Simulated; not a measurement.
# Sb2O8Li6, PBE: a self-consistent calculation at fixed positions

Program: an electronic-structure code (development build), plane waves with its own PAW datasets. The cell is strained, with displaced atoms. It was generated, and needn't be a real material.

## Input

Lengths are in Å, energies in eV and positions fractional. Keys for the starting density, mixing and convergence are left out.

```yaml
crystal:
  lattice:
    - [5.290316, -0.001527, 0.016992]
    - [-0.001804, 6.25237, 0.025309]
    - [-1.68853, 0.020698, 4.960523]
  atoms:
    - { symbol: Sb, position: [0.996695, 0.168327, 0.242411] }
    - { symbol: Sb, position: [0.992823, 0.854325, 0.7593] }
    - { symbol: O, position: [0.201598, 0.113701, 0.988995] }
    - { symbol: O, position: [0.75843, 0.10108, 0.478406] }
    - { symbol: O, position: [0.827762, 0.906692, 0.027579] }
    - { symbol: O, position: [0.212881, 0.887809, 0.447538] }
    - { symbol: O, position: [0.746429, 0.396907, 0.03903] }
    - { symbol: O, position: [0.195776, 0.354052, 0.4281] }
    - { symbol: O, position: [0.187831, 0.624928, 0.973072] }
    - { symbol: O, position: [0.780071, 0.621557, 0.538159] }
    - { symbol: Li, position: [0.019689, 0.671307, 0.266448] }
    - { symbol: Li, position: [0.997267, 0.383685, 0.808093] }
    - { symbol: Li, position: [0.505428, 0.15383, 0.719893] }
    - { symbol: Li, position: [0.522157, 0.864052, 0.215306] }
    - { symbol: Li, position: [0.498597, 0.452071, 0.249371] }
    - { symbol: Li, position: [0.526617, 0.615186, 0.766563] }
kpoints:
  mp_grid: { grid: [4, 3, 4], shift: [0.0, 0.5, 0.5] }
magnetization:
  spin_polarized: false
scf:
  occupations: { method: fermi_dirac }
  lower_state_search: "off"
hamiltonian:
  pseudopotentials: { kind: paw }
  xc: pbe
basis:
  ecutwfc: 420
```

## Result

- Free energy: -18742.2512 eV per cell, -1171.3907 eV per atom (its zero depends on the PAW datasets)
- Energy extrapolated to zero smearing: -18742.2512 eV per cell
- Valence electrons: 96
- k-points at the start of the run: 24
- Spin: not polarised

Electrons near each atom are the smooth valence density's integral over a sphere (radii in Å: Sb 1.40, O 0.95, Li 1.40). The spheres may overlap, only waves up to 11 Å⁻¹ are summed, and the values aren't ionic charges.

| Atom | Electrons |
|---|---|
| Sb 1 | 14.51 |
| Sb 2 | 13.81 |
| O 3 | 5.73 |
| O 4 | 5.67 |
| O 5 | 5.83 |
| O 6 | 5.65 |
| O 7 | 5.70 |
| O 8 | 5.94 |
| O 9 | 5.76 |
| O 10 | 5.69 |
| Li 11 | 3.96 |
| Li 12 | 3.58 |
| Li 13 | 2.76 |
| Li 14 | 2.88 |
| Li 15 | 3.14 |
| Li 16 | 2.90 |

Long-wave Fourier components of the smooth valence density, as the integral over the cell of the density times exp(-iG·r), in electrons:

| h k l | d, Å | Re | Im |
|---|---|---|---|
| 0 1 0 | 6.252 | 11.3 | 0.02 |
| 1 0 0 | 5.014 | 29.6 | 1.68 |
| 0 0 1 | 4.966 | 2.80 | -4.83 |
| 1 0 -1 | 4.276 | 5.19 | 0.15 |
| 1 1 0 | 3.915 | 10.4 | 0.16 |
| 1 -1 0 | 3.907 | 11.7 | -1.42 |
| 0 1 1 | 3.904 | -16.3 | -0.23 |
| 0 1 -1 | 3.873 | 14.4 | 0.62 |
| 1 -1 -1 | 3.538 | -14.8 | -1.68 |
| 1 1 -1 | 3.521 | 17.6 | 1.48 |
| 0 2 0 | 3.126 | -2.11 | 0.15 |
| 1 0 1 | 3.072 | 1.24 | -1.60 |
| 1 1 1 | 2.764 | -7.74 | -1.11 |
| 1 -1 1 | 2.750 | 14.2 | 0.44 |

This state isn't known to be the ground state.
